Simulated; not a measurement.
# Rb2Ir2, PBE: a self-consistent calculation at fixed positions

Program: an electronic-structure code (development build), plane waves with its own PAW datasets. The cell is a known structure type with other elements put in, at an estimated volume. It was generated, and needn't be a real material.

## Input

Lengths are in Å, energies in eV and positions fractional. Keys for the starting density, mixing and convergence are left out.

```yaml
crystal:
  lattice:
    - [0.0, 5.080309, 0.0]
    - [4.405148, -2.540155, 0.0]
    - [1.466239, 2.540155, -8.29246]
  atoms:
    - { symbol: Rb, position: [0.0, 0.0, 0.0] }
    - { symbol: Rb, position: [0.0, 0.5, 0.5] }
    - { symbol: Ir, position: [0.5, 0.75, 0.75] }
    - { symbol: Ir, position: [0.5, 0.25, 0.25] }
kpoints:
  mp_grid: { grid: [4, 4, 2], shift: [0.5, 0.5, 0.5] }
magnetization:
  spin_polarized: false
scf:
  occupations: { method: fermi_dirac, width: 0.0638 }
  lower_state_search: "off"
hamiltonian:
  pseudopotentials: { kind: paw }
  xc: pbe
basis:
  ecutwfc: 420
```

## Result

- Free energy: -30395.6498 eV per cell, -7598.9125 eV per atom (its zero depends on the PAW datasets)
- Energy extrapolated to zero smearing: -30395.4045 eV per cell
- Valence electrons: 52
- k-points at the start of the run: 16
- Spin: not polarised

Electrons near each atom are the smooth valence density's integral over a sphere (radii in Å: Rb 1.40, Ir 1.40). The spheres may overlap, only waves up to 11 Å⁻¹ are summed, and the values aren't ionic charges.

| Atom | Electrons |
|---|---|
| Rb 1 | 7.46 |
| Rb 2 | 7.46 |
| Ir 3 | 15.46 |
| Ir 4 | 15.46 |

Long-wave Fourier components of the smooth valence density, as its integral over the cell times exp(-iG·r), in electrons:

| h k l | d, Å | Re | Im |
|---|---|---|---|
| 0 1 1 | 4.152 | -14.0 | 0.00 |
| 1 0 0 | 4.149 | -14.0 | 0.00 |
| 1 -1 1 | 4.149 | -14.0 | 0.00 |
| 0 0 2 | 4.146 | -14.0 | 0.00 |
| 0 1 -1 | 3.595 | 33.3 | 0.00 |
| 1 0 2 | 3.592 | 33.3 | 0.00 |
| 1 -1 -1 | 3.592 | 33.3 | 0.00 |
| 1 1 1 | 2.542 | 23.0 | 0.00 |
| 1 -2 0 | 2.542 | 23.0 | 0.00 |
| 2 -1 1 | 2.540 | 23.0 | 0.00 |
| 0 1 3 | 2.540 | 23.0 | 0.00 |
| 1 -1 3 | 2.540 | 23.0 | 0.00 |
| 1 0 -2 | 2.540 | 23.0 | 0.00 |
| 0 2 0 | 2.169 | -8.55 | 0.00 |

This state isn't known to be the ground state.
